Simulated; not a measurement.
# C2Zn4, a composed functional: a self-consistent calculation at fixed positions

Program: an electronic-structure code (development build), plane waves with its own PAW datasets. The cell is a known structure type with other elements put in, then strained and with its atoms displaced. It was generated, and needn't be a real material.

## Input

Lengths are in Å, energies in eV and positions fractional. Keys for the starting density, mixing and convergence are left out.

```yaml
crystal:
  lattice:
    - [-2.059478, 3.359218, 3.369986]
    - [4.119129, 9.6e-05, 1.0e-05]
    - [2.059635, 3.359293, -3.369965]
  atoms:
    - { symbol: C, position: [0.307324, 0.041455, 0.207627] }
    - { symbol: C, position: [0.711827, 0.953423, 0.814707] }
    - { symbol: Zn, position: [0.292652, 0.322829, 0.592257] }
    - { symbol: Zn, position: [0.900498, 0.329928, 0.232004] }
    - { symbol: Zn, position: [0.702794, 0.6682, 0.375095] }
    - { symbol: Zn, position: [0.125351, 0.688563, 0.781816] }
kpoints:
  mp_grid: { grid: [2, 3, 2], shift: [0, 0, 0] }
magnetization:
  spin_polarized: false
scf:
  occupations: { method: fermi_dirac }
hamiltonian:
  pseudopotentials: { kind: paw }
  xc: { exchange: pbesol, correlation: pbesol, exx: { coeff: 0.107 } }
total_charge: 2
basis:
  ecutwfc: 420
```

## Result

The hybrid ran on the mesh above. Its free energy and density were then corrected to a 4×5×4 mesh, by adding the change that a PBEsol run showed between the two meshes.

- Free energy: -13637.7739 eV per cell, -2272.9623 eV per atom (its zero depends on the PAW datasets)
- Valence electrons: 54
- k-points at the start of the run: 8
- Spin: not polarised

Electrons near each atom are the smooth valence density's integral over a sphere (radii in Å: C 1.06, Zn 1.40). The spheres may overlap, only waves up to 11 Å⁻¹ are summed, and the values aren't ionic charges.

| Atom | Electrons |
|---|---|
| C 1 | 2.83 |
| C 2 | 2.81 |
| Zn 3 | 11.10 |
| Zn 4 | 10.97 |
| Zn 5 | 11.01 |
| Zn 6 | 10.93 |

Long-wave Fourier components of the smooth valence density, as its integral over the cell times exp(-iG·r), in electrons:

| h k l | d, Å | Re | Im |
|---|---|---|---|
| 1 0 0 | 4.758 | 7.84 | -1.23 |
| 0 0 1 | 4.758 | -10.4 | -1.91 |
| 0 1 0 | 3.515 | -11.4 | 0.28 |
| 1 -1 -1 | 3.515 | -16.6 | 1.09 |
| 0 1 1 | 3.512 | -0.47 | 3.94 |
| 1 -1 0 | 3.512 | 1.12 | 0.12 |
| 1 0 -1 | 3.370 | -12.3 | 1.00 |
| 1 0 1 | 3.359 | 23.1 | 0.66 |
| 1 1 0 | 2.432 | -8.36 | -0.95 |
| 1 -1 -2 | 2.432 | 12.9 | 0.82 |
| 0 1 -1 | 2.432 | 11.0 | 0.15 |
| 2 -1 -1 | 2.432 | -8.20 | 0.86 |
| 1 1 1 | 2.429 | -14.3 | 3.06 |
| 0 1 2 | 2.429 | -14.6 | -3.27 |

This state isn't known to be the ground state.
